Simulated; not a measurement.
# Th2Pd4Ge4, PBE: a self-consistent calculation at fixed positions

Program: an electronic-structure code (development build), plane waves with its own PAW datasets. The cell is strained, with displaced atoms. It was generated, and needn't be a real material.

## Input

Lengths are in Å, energies in eV and positions fractional. Keys for the starting density, mixing and convergence are left out.

```yaml
crystal:
  lattice:
    - [-2.147415, 2.1221, 5.087146]
    - [4.294177, -0.016401, 0.006694]
    - [2.114613, 6.533281, -5.172069]
  atoms:
    - { symbol: Th, position: [0.004344, 0.986692, 0.996658] }
    - { symbol: Th, position: [0.49262, 0.977103, 0.508496] }
    - { symbol: Pd, position: [0.130105, 0.26762, 0.628907] }
    - { symbol: Pd, position: [0.630014, 0.246599, 0.114415] }
    - { symbol: Pd, position: [0.394475, 0.750861, 0.884096] }
    - { symbol: Pd, position: [0.866496, 0.750924, 0.369133] }
    - { symbol: Ge, position: [0.060111, 0.364309, 0.318369] }
    - { symbol: Ge, position: [0.578174, 0.389845, 0.807936] }
    - { symbol: Ge, position: [0.440864, 0.623202, 0.192651] }
    - { symbol: Ge, position: [0.94834, 0.63886, 0.686265] }
kpoints:
  mp_grid: { grid: [4, 5, 3], shift: [0.5, 0.0, 0.5] }
magnetization:
  spin_polarized: false
scf:
  occupations: { method: fermi_dirac }
  lower_state_search: "off"
hamiltonian:
  pseudopotentials: { kind: paw }
  xc: pbe
basis:
  ecutwfc: 420
```

## Result

- Free energy: -71546.5413 eV per cell, -7154.6541 eV per atom (its zero depends on the PAW datasets)
- Energy extrapolated to zero smearing: -71546.4548 eV per cell
- Valence electrons: 152
- k-points at the start of the run: 30
- Spin: not polarised

Electrons near each atom are the smooth valence density's integral over a sphere (radii in Å: Th 1.40, Pd 1.40, Ge 1.40). The spheres may overlap, only waves up to 11 Å⁻¹ are summed, and the values aren't ionic charges.

| Atom | Electrons |
|---|---|
| Th 1 | 8.44 |
| Th 2 | 8.45 |
| Pd 3 | 17.54 |
| Pd 4 | 17.51 |
| Pd 5 | 17.51 |
| Pd 6 | 17.53 |
| Ge 7 | 13.24 |
| Ge 8 | 13.30 |
| Ge 9 | 13.27 |
| Ge 10 | 13.26 |

Long-wave Fourier components of the smooth valence density, as its integral over the cell times exp(-iG·r), in electrons:

| h k l | d, Å | Re | Im |
|---|---|---|---|
| 0 0 1 | 8.026 | 0.90 | 0.86 |
| 1 0 0 | 5.304 | -1.09 | 2.12 |
| 1 0 -1 | 5.111 | -45.6 | 2.70 |
| 0 0 2 | 4.013 | -17.9 | 0.12 |
| 0 1 0 | 3.963 | -20.2 | 2.29 |
| 1 0 1 | 3.957 | -20.2 | 1.78 |
| 1 -1 -1 | 3.955 | -19.7 | -0.62 |
| 1 -1 0 | 3.783 | 1.46 | 2.79 |
| 0 1 1 | 3.765 | 1.47 | -1.33 |
| 1 0 -2 | 3.725 | -0.19 | -0.71 |
| 0 1 -1 | 3.374 | 1.05 | 1.37 |
| 1 -1 -2 | 3.351 | -2.58 | -2.83 |
| 1 -1 1 | 3.059 | -0.44 | -1.85 |
| 0 1 2 | 3.037 | -0.28 | -0.33 |

This state isn't known to be the ground state.
